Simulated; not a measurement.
# AgO2Fe, PBE +U: a self-consistent calculation at fixed positions

Program: an electronic-structure code (development build), plane waves with its own PAW datasets. The cell is strained, with displaced atoms. It was generated, and needn't be a real material.

## Input

Lengths are in Å, energies in eV and positions fractional. Keys for the starting density, mixing and convergence are left out.

```yaml
crystal:
  lattice:
    - [3.07545, -0.069173, -0.00177]
    - [-1.59763, 2.732223, -0.034004]
    - [-1.561302, 0.851652, 6.202132]
  atoms:
    - { symbol: Ag, position: [0.030258, 0.010375, 0.011016] }
    - { symbol: O, position: [0.149531, 0.865983, 0.330246] }
    - { symbol: O, position: [0.904016, 0.102813, 0.681169] }
    - { symbol: Fe, position: [0.417332, 0.460558, 0.494695] }
kpoints:
  mp_grid: { grid: [7, 7, 3], shift: [0.0, 0.0, 0.5] }
magnetization:
  spin_polarized: true
scf:
  occupations: { method: gaussian, width: 0.1535 }
hamiltonian:
  pseudopotentials: { kind: paw }
  xc: pbe
  hubbard:
    projectors: all-electron-ortho-atomic
    sites:
      - { species: Fe, l: d, u_eff: 3.81 }
      - { species: O, l: p, u_eff: 1.13 }
basis:
  ecutwfc: 420
```

## Result

- Free energy: -13201.4852 eV per cell, -3300.3713 eV per atom (its zero depends on the PAW datasets)
- Energy extrapolated to zero smearing: -13201.4852 eV per cell
- Valence electrons: 47
- k-points at the start of the run: 74
- Spin: collinear
- Total spin moment of the cell: about 5.0 μB

Electrons near each atom are the smooth valence density's integral over a sphere (radii in Å: Ag 1.40, O 0.95, Fe 1.40). The spheres may overlap, only waves up to 11 Å⁻¹ are summed, and the values aren't ionic charges. The spin moments are the program's own, from other spheres that don't overlap.

| Atom | Electrons | Spin moment, μB |
|---|---|---|
| Ag 1 | 18.21 | 0.05 |
| O 2 | 5.75 | 0.27 |
| O 3 | 5.68 | 0.31 |
| Fe 4 | 15.65 | 3.77 |

Long-wave Fourier components of the smooth valence density, as its integral over the cell times exp(-iG·r), in electrons:

| h k l | d, Å | Re | Im |
|---|---|---|---|
| 0 0 1 | 6.211 | -2.45 | -1.45 |
| 0 0 2 | 3.106 | 18.8 | -0.66 |
| 1 -1 -1 | 2.690 | 8.38 | -4.76 |
| 0 1 0 | 2.677 | 7.43 | -2.69 |
| 1 -1 0 | 2.621 | 21.5 | 1.22 |
| 1 0 0 | 2.589 | 7.77 | -8.16 |
| 0 1 1 | 2.571 | 22.9 | 1.45 |
| 1 0 -1 | 2.531 | 22.0 | 3.08 |
| 0 1 -1 | 2.360 | 12.7 | 1.17 |
| 1 -1 -2 | 2.339 | 13.4 | 3.29 |
| 1 0 1 | 2.269 | 10.8 | 3.75 |
| 1 -1 1 | 2.211 | -5.32 | -2.71 |
| 1 0 -2 | 2.158 | -5.32 | -3.74 |
| 0 1 2 | 2.157 | -5.98 | -4.82 |

This state isn't known to be the ground state.
